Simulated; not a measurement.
# Zn4Ca2Sb4Cd, RPBE: a self-consistent calculation at fixed positions

Program: an electronic-structure code (development build), plane waves with its own PAW datasets. The cell is a crystal's, with a point defect. It was generated, and needn't be a real material.

## Input

Lengths are in Å, energies in eV and positions fractional. Keys for the starting density, mixing and convergence are left out.

```yaml
crystal:
  lattice:
    - [6.627575, 3.868872, -0.020682]
    - [-2.283834, 3.998156, -0.059042]
    - [0.032236, -0.095972, 7.565484]
  atoms:
    - { symbol: Zn, position: [0.17752, 0.541153, 0.597075] }
    - { symbol: Zn, position: [0.645148, 0.993044, 0.658985] }
    - { symbol: Zn, position: [0.347637, 0.963555, 0.385296] }
    - { symbol: Zn, position: [0.847798, 0.444669, 0.361593] }
    - { symbol: Ca, position: [0.05979, 0.006012, 0.009675] }
    - { symbol: Ca, position: [0.573623, 0.503475, 0.035034] }
    - { symbol: Sb, position: [0.148485, 0.484801, 0.289856] }
    - { symbol: Sb, position: [0.659507, 0.062425, 0.258556] }
    - { symbol: Sb, position: [0.323474, 0.981615, 0.742148] }
    - { symbol: Sb, position: [0.829902, 0.560794, 0.75248] }
    - { symbol: Cd, position: [0.494824, 0.58534, 0.396111] }
kpoints:
  mp_grid: { grid: [3, 4, 3], shift: [0.5, 0.5, 0.0] }
magnetization:
  spin_polarized: false
scf:
  occupations: { method: fermi_dirac }
  lower_state_search: "off"
hamiltonian:
  pseudopotentials: { kind: paw }
  xc: rpbe
basis:
  ecutwfc: 420
```

## Result

- Free energy: -51173.0723 eV per cell, -4652.0975 eV per atom (its zero depends on the PAW datasets)
- Energy extrapolated to zero smearing: -51173.0218 eV per cell
- Valence electrons: 148
- k-points at the start of the run: 18
- Spin: not polarised

Electrons near each atom are the smooth valence density's integral over a sphere (radii in Å: Zn 1.40, Ca 1.40, Sb 1.40, Cd 1.40). The spheres may overlap, only waves up to 11 Å⁻¹ are summed, and the values aren't ionic charges.

| Atom | Electrons |
|---|---|
| Zn 1 | 11.41 |
| Zn 2 | 11.23 |
| Zn 3 | 11.82 |
| Zn 4 | 11.46 |
| Ca 5 | 8.41 |
| Ca 6 | 8.57 |
| Sb 7 | 13.44 |
| Sb 8 | 13.42 |
| Sb 9 | 13.31 |
| Sb 10 | 13.21 |
| Cd 11 | 19.26 |

Long-wave Fourier components of the smooth valence density, as its integral over the cell times exp(-iG·r), in electrons:

| h k l | d, Å | Re | Im |
|---|---|---|---|
| 1 0 0 | 7.674 | -18.9 | -0.77 |
| 0 0 1 | 7.564 | -32.8 | -13.4 |
| 1 0 -1 | 5.401 | 12.9 | -0.41 |
| 1 0 1 | 5.373 | 14.0 | 16.1 |
| 0 1 0 | 4.603 | -13.7 | 10.4 |
| 0 1 -1 | 3.978 | 21.9 | -21.7 |
| 1 1 0 | 3.964 | -9.49 | -13.3 |
| 1 -1 0 | 3.931 | -22.7 | 2.05 |
| 0 1 1 | 3.888 | 5.02 | 6.08 |
| 2 0 0 | 3.837 | -10.0 | -10.1 |
| 0 0 2 | 3.782 | -25.5 | 17.9 |
| 1 1 -1 | 3.547 | 6.81 | 13.4 |
| 1 -1 1 | 3.516 | 39.7 | -15.3 |
| 1 1 1 | 3.475 | 15.7 | -15.0 |

This state isn't known to be the ground state.
